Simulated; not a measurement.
# Li2S4Hg, a composed functional: a self-consistent calculation at fixed positions

Program: an electronic-structure code (development build), plane waves with its own PAW datasets. The cell is a known structure type with other elements put in, then strained and with its atoms displaced. It was generated, and needn't be a real material.

## Input

Lengths are in Å, energies in eV and positions fractional. Keys for the starting density, mixing and convergence are left out.

```yaml
crystal:
  lattice:
    - [-0.007624, 5.148391, -0.008352]
    - [5.289939, -0.007624, -0.090616]
    - [2.72662, 2.57826, -5.000006]
  atoms:
    - { symbol: Li, position: [0.732729, 0.238227, 0.489488] }
    - { symbol: S, position: [0.412789, 0.395439, 0.713049] }
    - { symbol: S, position: [0.621138, 0.123529, 0.247954] }
    - { symbol: S, position: [0.861295, 0.850898, 0.783672] }
    - { symbol: S, position: [0.113673, 0.604942, 0.241862] }
    - { symbol: Li, position: [0.512539, 0.4747, 0.023432] }
    - { symbol: Hg, position: [0.027351, 0.99448, 0.978282] }
kpoints:
  mp_grid: { grid: [4, 4, 4], shift: [0.0, 0.0, 0.5] }
magnetization:
  spin_polarized: false
scf:
  occupations: { method: fermi_dirac, width: 0.0346 }
  lower_state_search: "off"
hamiltonian:
  pseudopotentials: { kind: paw }
  xc: { exchange: { b88: 0.67, rpw86: 0.33 }, correlation: pbe }
basis:
  ecutwfc: 420
```

## Result

- Free energy: -17912.7830 eV per cell, -2558.9690 eV per atom (its zero depends on the PAW datasets)
- Energy extrapolated to zero smearing: -17912.7699 eV per cell
- Valence electrons: 50
- k-points at the start of the run: 32
- Spin: not polarised

Electrons near each atom are the smooth valence density's integral over a sphere (radii in Å: Li 1.40, S 1.32, Hg 1.40). The spheres may overlap, only waves up to 11 Å⁻¹ are summed, and the values aren't ionic charges.

| Atom | Electrons |
|---|---|
| Li 1 | 3.68 |
| S 2 | 5.26 |
| S 3 | 5.27 |
| S 4 | 5.48 |
| S 5 | 5.39 |
| Li 6 | 3.75 |
| Hg 7 | 19.22 |

Long-wave Fourier components of the smooth valence density, as its integral over the cell times exp(-iG·r), in electrons:

| h k l | d, Å | Re | Im |
|---|---|---|---|
| 0 0 1 | 4.948 | 16.4 | 1.49 |
| 0 1 1 | 4.732 | 13.2 | 5.94 |
| 0 1 0 | 4.598 | 12.6 | -1.70 |
| 1 0 1 | 4.574 | 14.7 | -2.21 |
| 1 0 0 | 4.561 | 12.3 | 0.95 |
| 1 -1 0 | 3.694 | 13.8 | -4.01 |
| 1 1 1 | 3.683 | 14.2 | 0.69 |
| 1 1 2 | 2.993 | 16.6 | -8.34 |
| 1 -1 -1 | 2.991 | 14.7 | -14.5 |
| 1 -1 1 | 2.930 | 16.0 | 8.55 |
| 1 1 0 | 2.918 | 15.4 | 8.48 |
| 0 1 2 | 2.843 | 8.97 | 3.41 |
| 1 0 2 | 2.782 | 8.28 | 4.37 |
| 1 0 -1 | 2.773 | 10.4 | -4.37 |

This state isn't known to be the ground state.
